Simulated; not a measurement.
# Pd4Eu2, PBE: a self-consistent calculation at fixed positions

Program: an electronic-structure code (development build), plane waves with its own PAW datasets. The cell is strained, with displaced atoms. It was generated, and needn't be a real material.

## Input

Lengths are in Å, energies in eV and positions fractional. Keys for the starting density, mixing and convergence are left out.

```yaml
crystal:
  lattice:
    - [-2.054592, 2.112283, 4.889411]
    - [4.13923, -0.027166, 0.024554]
    - [2.00026, 6.184144, -4.847192]
  atoms:
    - { symbol: Pd, position: [0.150961, 0.255702, 0.616538] }
    - { symbol: Pd, position: [0.569678, 0.231489, 0.139264] }
    - { symbol: Pd, position: [0.328983, 0.714466, 0.860695] }
    - { symbol: Pd, position: [0.830608, 0.703713, 0.365232] }
    - { symbol: Eu, position: [0.000274, 0.982633, 0.985257] }
    - { symbol: Eu, position: [0.478853, 0.982745, 0.491514] }
kpoints:
  mp_grid: { grid: [4, 5, 3], shift: [0.5, 0.5, 0.5] }
magnetization:
  spin_polarized: false
scf:
  occupations: { method: fermi_dirac }
  lower_state_search: "off"
hamiltonian:
  pseudopotentials: { kind: paw }
  xc: pbe
basis:
  ecutwfc: 420
```

## Result

- Free energy: -45412.5372 eV per cell, -7568.7562 eV per atom (its zero depends on the PAW datasets)
- Energy extrapolated to zero smearing: -45411.5818 eV per cell
- Valence electrons: 106
- k-points at the start of the run: 30
- Spin: not polarised

Electrons near each atom are the smooth valence density's integral over a sphere (radii in Å: Pd 1.40, Eu 1.40). The spheres may overlap, only waves up to 11 Å⁻¹ are summed, and the values aren't ionic charges.

| Atom | Electrons |
|---|---|
| Pd 1 | 17.12 |
| Pd 2 | 17.11 |
| Pd 3 | 17.12 |
| Pd 4 | 17.09 |
| Eu 5 | 14.65 |
| Eu 6 | 14.67 |

Long-wave Fourier components of the smooth valence density, as its integral over the cell times exp(-iG·r), in electrons:

| h k l | d, Å | Re | Im |
|---|---|---|---|
| 0 0 1 | 7.609 | -2.15 | -0.78 |
| 1 0 0 | 5.152 | -4.78 | -7.96 |
| 1 0 -1 | 4.891 | -32.3 | -9.74 |
| 1 0 1 | 3.833 | 30.5 | 4.39 |
| 0 1 0 | 3.828 | 17.0 | 1.68 |
| 0 0 2 | 3.805 | 17.6 | 3.32 |
| 1 -1 -1 | 3.795 | 25.8 | -1.76 |
| 1 -1 0 | 3.653 | 2.78 | -5.48 |
| 0 1 1 | 3.630 | 0.26 | 0.80 |
| 1 0 -2 | 3.525 | 8.25 | -8.04 |
| 0 1 -1 | 3.242 | 3.46 | 1.69 |
| 1 -1 -2 | 3.187 | 4.43 | 4.04 |
| 1 -1 1 | 2.949 | -26.5 | -2.55 |
| 0 1 2 | 2.911 | -25.2 | -4.33 |

This state isn't known to be the ground state.
